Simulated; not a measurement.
# F6NaZnRb2, PBEsol: a self-consistent calculation at fixed positions

Program: an electronic-structure code (development build), plane waves with its own PAW datasets. The cell is a known structure type with other elements put in, then strained and with its atoms displaced. It was generated, and needn't be a real material.

## Input

Lengths are in Å, energies in eV and positions fractional. Keys for the starting density, mixing and convergence are left out.

```yaml
crystal:
  lattice:
    - [-0.015495, 4.451114, 4.436006]
    - [4.44945, -0.00261, 4.42312]
    - [4.442983, 4.431762, 0.003857]
  atoms:
    - { symbol: F, position: [0.743192, 0.248643, 0.250188] }
    - { symbol: F, position: [0.252213, 0.750951, 0.241342] }
    - { symbol: F, position: [0.248917, 0.757773, 0.75078] }
    - { symbol: F, position: [0.759339, 0.234107, 0.761898] }
    - { symbol: F, position: [0.240508, 0.250171, 0.753247] }
    - { symbol: F, position: [0.759572, 0.75424, 0.247166] }
    - { symbol: Na, position: [0.498445, 0.499996, 0.492232] }
    - { symbol: Zn, position: [0.995375, 0.000274, 0.002322] }
    - { symbol: Rb, position: [0.249796, 0.257993, 0.252559] }
    - { symbol: Rb, position: [0.749167, 0.752068, 0.742235] }
kpoints:
  mp_grid: { grid: [4, 4, 4], shift: [0.0, 0.5, 0.5] }
magnetization:
  spin_polarized: false
scf:
  occupations: { method: fermi_dirac }
  lower_state_search: "off"
hamiltonian:
  pseudopotentials: { kind: paw }
  xc: pbesol
basis:
  ecutwfc: 420
```

## Result

- Free energy: -15999.6593 eV per cell, -1599.9659 eV per atom (its zero depends on the PAW datasets)
- Energy extrapolated to zero smearing: -15999.5027 eV per cell
- Valence electrons: 81
- k-points at the start of the run: 32
- Spin: not polarised

Electrons near each atom are the smooth valence density's integral over a sphere (radii in Å: F 0.96, Na 1.40, Zn 1.40, Rb 1.40). The spheres may overlap, only waves up to 11 Å⁻¹ are summed, and the values aren't ionic charges.

| Atom | Electrons |
|---|---|
| F 1 | 6.60 |
| F 2 | 6.60 |
| F 3 | 6.59 |
| F 4 | 6.60 |
| F 5 | 6.60 |
| F 6 | 6.61 |
| Na 7 | 8.49 |
| Zn 8 | 10.93 |
| Rb 9 | 7.44 |
| Rb 10 | 7.44 |

Long-wave Fourier components of the smooth valence density, as its integral over the cell times exp(-iG·r), in electrons:

| h k l | d, Å | Re | Im |
|---|---|---|---|
| 1 0 0 | 5.147 | 3.14 | 0.20 |
| 0 1 0 | 5.127 | 3.32 | 0.01 |
| 1 1 1 | 5.123 | 4.82 | -0.35 |
| 0 0 1 | 5.117 | 3.03 | -0.55 |
| 0 1 1 | 4.454 | 17.9 | 0.97 |
| 1 0 1 | 4.443 | 18.0 | 1.20 |
| 1 1 0 | 4.428 | 17.9 | 1.06 |
| 1 -1 0 | 3.153 | 13.0 | 1.22 |
| 1 0 -1 | 3.143 | 12.9 | -0.63 |
| 2 1 1 | 3.142 | 12.9 | 1.63 |
| 1 1 2 | 3.138 | 12.8 | 0.69 |
| 1 2 1 | 3.137 | 12.8 | 1.18 |
| 0 1 -1 | 3.130 | 12.9 | -1.34 |
| 1 -1 -1 | 2.690 | 1.80 | 0.59 |

This state isn't known to be the ground state.
